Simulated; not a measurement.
# As2Mn2In2, LDA with spin-orbit coupling: a self-consistent calculation at fixed positions

Program: an electronic-structure code (development build), plane waves with its own PAW datasets. The cell is a known structure type with other elements put in, at an estimated volume. It was generated, and needn't be a real material.

## Input

Lengths are in Å, energies in eV and positions fractional. Keys for the starting density, mixing and convergence are left out.

```yaml
crystal:
  lattice:
    - [4.348305, 0.0, 0.0]
    - [0.0, 4.348305, 0.0]
    - [0.0, 0.0, 7.316442]
  atoms:
    - { symbol: As, position: [0.0, 0.5, 0.213] }
    - { symbol: As, position: [0.5, 0.0, 0.787] }
    - { symbol: Mn, position: [0.0, 0.0, 0.0] }
    - { symbol: Mn, position: [0.5, 0.5, 0.0] }
    - { symbol: In, position: [0.0, 0.5, 0.64] }
    - { symbol: In, position: [0.5, 0.0, 0.36] }
kpoints:
  mp_grid: { grid: [4, 4, 3], shift: [0.0, 0.0, 0.0] }
magnetization:
  noncollinear: true
  spin_orbit: true
scf:
  occupations: { method: gaussian, width: 0.0163 }
hamiltonian:
  pseudopotentials: { kind: paw_fr }
  xc: lda
basis:
  ecutwfc: 420
```

## Result

- Free energy: -28144.4625 eV per cell, -4690.7438 eV per atom (its zero depends on the PAW datasets)
- Energy extrapolated to zero smearing: -28144.4613 eV per cell
- Valence electrons: 86
- k-points at the start of the run: 12
- Spin: spinor wavefunctions, with every site's spin moment under 0.01 μB

Electrons near each atom are the smooth valence density's integral over a sphere (radii in Å: As 1.40, Mn 1.40, In 1.40). The spheres may overlap, only waves up to 11 Å⁻¹ are summed, and the values aren't ionic charges.

| Atom | Electrons |
|---|---|
| As 1 | 13.93 |
| As 2 | 13.93 |
| Mn 3 | 14.16 |
| Mn 4 | 14.16 |
| In 5 | 11.30 |
| In 6 | 11.30 |

Long-wave Fourier components of the smooth valence density, as its integral over the cell times exp(-iG·r), in electrons:

| h k l | d, Å | Re | Im |
|---|---|---|---|
| 0 0 1 | 7.316 | 19.6 | 0.00 |
| 0 1 1 | 3.738 | 0.00 | 8.45 |
| 0 1 -1 | 3.738 | 0.00 | -8.45 |
| 1 0 1 | 3.738 | 0.00 | -8.45 |
| 1 0 -1 | 3.738 | 0.00 | 8.45 |
| 0 0 2 | 3.658 | -0.26 | 0.00 |
| 1 1 0 | 3.075 | -14.8 | 0.00 |
| 1 -1 0 | 3.075 | -14.8 | 0.00 |
| 1 1 1 | 2.835 | 24.7 | 0.00 |
| 1 1 -1 | 2.835 | 24.7 | 0.00 |
| 1 -1 1 | 2.835 | 24.7 | 0.00 |
| 1 -1 -1 | 2.835 | 24.7 | 0.00 |
| 0 1 2 | 2.799 | 0.00 | 22.4 |
| 0 1 -2 | 2.799 | 0.00 | -22.4 |

A later search on this cell and these settings reached a lower state, so the state above isn't the ground state.
